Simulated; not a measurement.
# Cs2H6B6, a composed functional: a self-consistent calculation at fixed positions

Program: an electronic-structure code (development build), plane waves with its own PAW datasets. The cell matches entry 1540351 of the Crystallography Open Database, at 1.014 times its volume per atom.

## Input

Lengths are in Å, energies in eV and positions fractional. Keys for the starting density, mixing and convergence are left out.

```yaml
crystal:
  lattice:
    - [0.0, 4.803802, 4.803802]
    - [4.803802, 0.0, 4.803802]
    - [4.803802, 4.803802, 0.0]
  atoms:
    - { symbol: Cs, position: [0.25, 0.25, 0.25] }
    - { symbol: Cs, position: [0.75, 0.75, 0.75] }
    - { symbol: H, position: [0.7565, 0.2435, 0.2435] }
    - { symbol: H, position: [0.2435, 0.7565, 0.2435] }
    - { symbol: H, position: [0.2435, 0.7565, 0.7565] }
    - { symbol: H, position: [0.7565, 0.2435, 0.7565] }
    - { symbol: H, position: [0.2435, 0.2435, 0.7565] }
    - { symbol: H, position: [0.7565, 0.7565, 0.2435] }
    - { symbol: B, position: [0.8726, 0.1274, 0.1274] }
    - { symbol: B, position: [0.1274, 0.8726, 0.1274] }
    - { symbol: B, position: [0.1274, 0.8726, 0.8726] }
    - { symbol: B, position: [0.8726, 0.1274, 0.8726] }
    - { symbol: B, position: [0.1274, 0.1274, 0.8726] }
    - { symbol: B, position: [0.8726, 0.8726, 0.1274] }
kpoints:
  mp_grid: { grid: [3, 3, 3], shift: [0.0, 0.0, 0.0] }
magnetization:
  spin_polarized: false
scf:
  occupations: { method: fermi_dirac }
  lower_state_search: "off"
hamiltonian:
  pseudopotentials: { kind: paw }
  xc: { exchange: { rpbe: 0.25, b88: 0.75 }, correlation: lda }
basis:
  ecutwfc: 420
```

## Result

- Free energy: -12575.9396 eV per cell, -898.2814 eV per atom (its zero depends on the PAW datasets)
- Energy extrapolated to zero smearing: -12575.9396 eV per cell
- Valence electrons: 42
- k-points at the start of the run: 4
- Spin: not polarised

Electrons near each atom are the smooth valence density's integral over a sphere (radii in Å: Cs 1.40, H 0.66, B 1.15). The spheres may overlap, only waves up to 11 Å⁻¹ are summed, and the values aren't ionic charges.

| Atom | Electrons |
|---|---|
| Cs 1 | 6.71 |
| Cs 2 | 6.71 |
| H 3 | 0.87 |
| H 4 | 0.87 |
| H 5 | 0.87 |
| H 6 | 0.87 |
| H 7 | 0.87 |
| H 8 | 0.87 |
| B 9 | 3.72 |
| B 10 | 3.72 |
| B 11 | 3.72 |
| B 12 | 3.72 |
| B 13 | 3.72 |
| B 14 | 3.72 |

Long-wave Fourier components of the smooth valence density, as its integral over the cell times exp(-iG·r), in electrons:

| h k l | d, Å | Re | Im |
|---|---|---|---|
| 0 0 1 | 5.547 | 10.5 | 0.00 |
| 0 1 0 | 5.547 | 10.5 | 0.00 |
| 1 0 0 | 5.547 | 10.5 | 0.00 |
| 1 1 1 | 5.547 | 10.5 | 0.00 |
| 0 1 1 | 4.804 | -0.40 | 0.00 |
| 1 0 1 | 4.804 | -0.40 | 0.00 |
| 1 1 0 | 4.804 | -0.40 | 0.00 |
| 0 1 -1 | 3.397 | 9.14 | 0.00 |
| 1 0 -1 | 3.397 | 9.14 | 0.00 |
| 1 1 2 | 3.397 | 9.14 | 0.00 |
| 1 2 1 | 3.397 | 9.14 | 0.00 |
| 1 -1 0 | 3.397 | 9.14 | 0.00 |
| 2 1 1 | 3.397 | 9.14 | 0.00 |
| 0 1 2 | 2.897 | 1.66 | 0.00 |

This state isn't known to be the ground state.
